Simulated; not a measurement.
# GeS3SrLi2, PBE: a self-consistent calculation at fixed positions

Program: an electronic-structure code (development build), plane waves with its own PAW datasets. The cell is a crystal's, with a point defect. It was generated, and needn't be a real material.

## Input

Lengths are in Å, energies in eV and positions fractional. Keys for the starting density, mixing and convergence are left out.

```yaml
crystal:
  lattice:
    - [-3.465458, 3.116052, 3.728126]
    - [3.382533, -3.412642, 3.908463]
    - [3.299806, 3.246989, -3.978454]
  atoms:
    - { symbol: Ge, position: [0.528343, 0.527105, 0.037654] }
    - { symbol: S, position: [0.093739, 0.512612, 0.956799] }
    - { symbol: S, position: [0.510501, 0.099416, 0.985585] }
    - { symbol: S, position: [0.855938, 0.821179, 0.370556] }
    - { symbol: Sr, position: [0.014449, 0.980986, 0.978507] }
    - { symbol: Li, position: [0.765636, 0.241845, 0.51183] }
    - { symbol: Li, position: [0.261553, 0.731836, 0.500801] }
kpoints:
  mp_grid: { grid: [4, 4, 4], shift: [0.0, 0.5, 0.0] }
magnetization:
  spin_polarized: true
scf:
  occupations: { method: fermi_dirac }
hamiltonian:
  pseudopotentials: { kind: paw }
  xc: pbe
total_charge: 1
basis:
  ecutwfc: 420
```

## Result

- Free energy: -10964.5208 eV per cell, -1566.3601 eV per atom (its zero depends on the PAW datasets)
- Energy extrapolated to zero smearing: -10964.4942 eV per cell
- Valence electrons: 47
- k-points at the start of the run: 32
- Spin: collinear
- Total spin moment of the cell: about -0.8 μB

Electrons near each atom are the smooth valence density's integral over a sphere (radii in Å: Ge 1.40, S 1.32, Sr 1.40, Li 1.40). The spheres may overlap, only waves up to 11 Å⁻¹ are summed, and the values aren't ionic charges. The spin moments are the program's own, from other spheres that don't overlap.

| Atom | Electrons | Spin moment, μB |
|---|---|---|
| Ge 1 | 13.49 | -0.05 |
| S 2 | 5.33 | -0.06 |
| S 3 | 5.27 | -0.07 |
| S 4 | 5.88 | -0.04 |
| Sr 5 | 7.96 | -0.01 |
| Li 6 | 2.97 | 0.00 |
| Li 7 | 2.68 | 0.00 |

Long-wave Fourier components of the smooth valence density, as its integral over the cell times exp(-iG·r), in electrons:

| h k l | d, Å | Re | Im |
|---|---|---|---|
| 1 0 -1 | 5.082 | -11.1 | -5.56 |
| 0 1 -1 | 5.075 | -10.1 | -3.74 |
| 0 1 0 | 4.960 | -3.64 | 4.57 |
| 1 -1 0 | 4.722 | 10.4 | -1.93 |
| 1 0 0 | 4.695 | -2.53 | 2.74 |
| 0 0 1 | 4.482 | 18.9 | -3.08 |
| 1 1 -1 | 3.809 | 6.28 | 0.13 |
| 1 -1 -1 | 3.337 | 11.9 | 3.51 |
| 1 -1 1 | 3.171 | 10.6 | -6.22 |
| 0 2 -1 | 3.027 | 20.7 | -6.35 |
| 1 1 -2 | 3.012 | 17.5 | 5.83 |
| 2 0 -1 | 2.906 | 18.6 | -8.30 |
| 1 -2 0 | 2.821 | -3.26 | -8.46 |
| 1 1 0 | 2.804 | 11.8 | 1.99 |

This state isn't known to be the ground state.
